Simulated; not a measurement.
# F7Cs2As2, PBE: a self-consistent calculation at fixed positions

Program: an electronic-structure code (development build), plane waves with its own PAW datasets. The cell is a crystal's, with a point defect. It was generated, and needn't be a real material.

## Input

Lengths are in Å, energies in eV and positions fractional. Keys for the starting density, mixing and convergence are left out.

```yaml
crystal:
  lattice:
    - [6.654993, -0.010343, -0.004737]
    - [-0.00764, 4.899279, -0.000968]
    - [-3.20396, 0.003406, 7.956105]
  atoms:
    - { symbol: F, position: [0.525326, 0.953486, 0.699028] }
    - { symbol: F, position: [0.412153, 0.454388, 0.282502] }
    - { symbol: Cs, position: [0.082821, 0.795868, 0.770718] }
    - { symbol: Cs, position: [0.862172, 0.28605, 0.209043] }
    - { symbol: F, position: [0.488945, 0.387666, 0.88406] }
    - { symbol: F, position: [0.496492, 0.85357, 0.132816] }
    - { symbol: As, position: [0.550154, 0.269137, 0.711474] }
    - { symbol: As, position: [0.474976, 0.814021, 0.336751] }
    - { symbol: F, position: [0.846275, 0.322748, 0.840221] }
    - { symbol: F, position: [0.228588, 0.256097, 0.569393] }
    - { symbol: F, position: [0.756367, 0.744202, 0.396574] }
kpoints:
  mp_grid: { grid: [3, 4, 3], shift: [0.5, 0.5, 0.0] }
magnetization:
  spin_polarized: false
scf:
  occupations: { method: fermi_dirac }
  lower_state_search: "off"
hamiltonian:
  pseudopotentials: { kind: paw }
  xc: pbe
basis:
  ecutwfc: 420
```

## Result

- Free energy: -26715.1436 eV per cell, -2428.6494 eV per atom (its zero depends on the PAW datasets)
- Energy extrapolated to zero smearing: -26715.0655 eV per cell
- Valence electrons: 97
- k-points at the start of the run: 18
- Spin: not polarised

Electrons near each atom are the smooth valence density's integral over a sphere (radii in Å: F 0.96, Cs 1.40, As 1.40). The spheres may overlap, only waves up to 11 Å⁻¹ are summed, and the values aren't ionic charges.

| Atom | Electrons |
|---|---|
| F 1 | 6.93 |
| F 2 | 6.70 |
| Cs 3 | 6.69 |
| Cs 4 | 6.69 |
| F 5 | 6.74 |
| F 6 | 6.73 |
| As 7 | 16.05 |
| As 8 | 14.88 |
| F 9 | 6.72 |
| F 10 | 6.68 |
| F 11 | 6.75 |

Long-wave Fourier components of the smooth valence density, as its integral over the cell times exp(-iG·r), in electrons:

| h k l | d, Å | Re | Im |
|---|---|---|---|
| 0 0 1 | 7.954 | -9.56 | 5.44 |
| 1 0 0 | 6.171 | -36.0 | 6.07 |
| 1 0 -1 | 6.107 | 6.05 | 0.68 |
| 0 1 0 | 4.899 | -0.78 | -5.94 |
| 1 0 1 | 4.177 | 4.18 | 7.52 |
| 0 1 -1 | 4.172 | -30.0 | -5.71 |
| 0 1 1 | 4.171 | 20.2 | -5.29 |
| 1 0 -2 | 4.117 | 24.2 | -4.49 |
| 0 0 2 | 3.977 | -31.1 | 9.12 |
| 1 -1 0 | 3.843 | -5.50 | 2.99 |
| 1 1 0 | 3.832 | -2.39 | -4.21 |
| 1 -1 -1 | 3.826 | -37.9 | 2.00 |
| 1 1 -1 | 3.816 | 37.3 | -7.61 |
| 2 0 -1 | 3.327 | -10.9 | 0.89 |

This state isn't known to be the ground state.
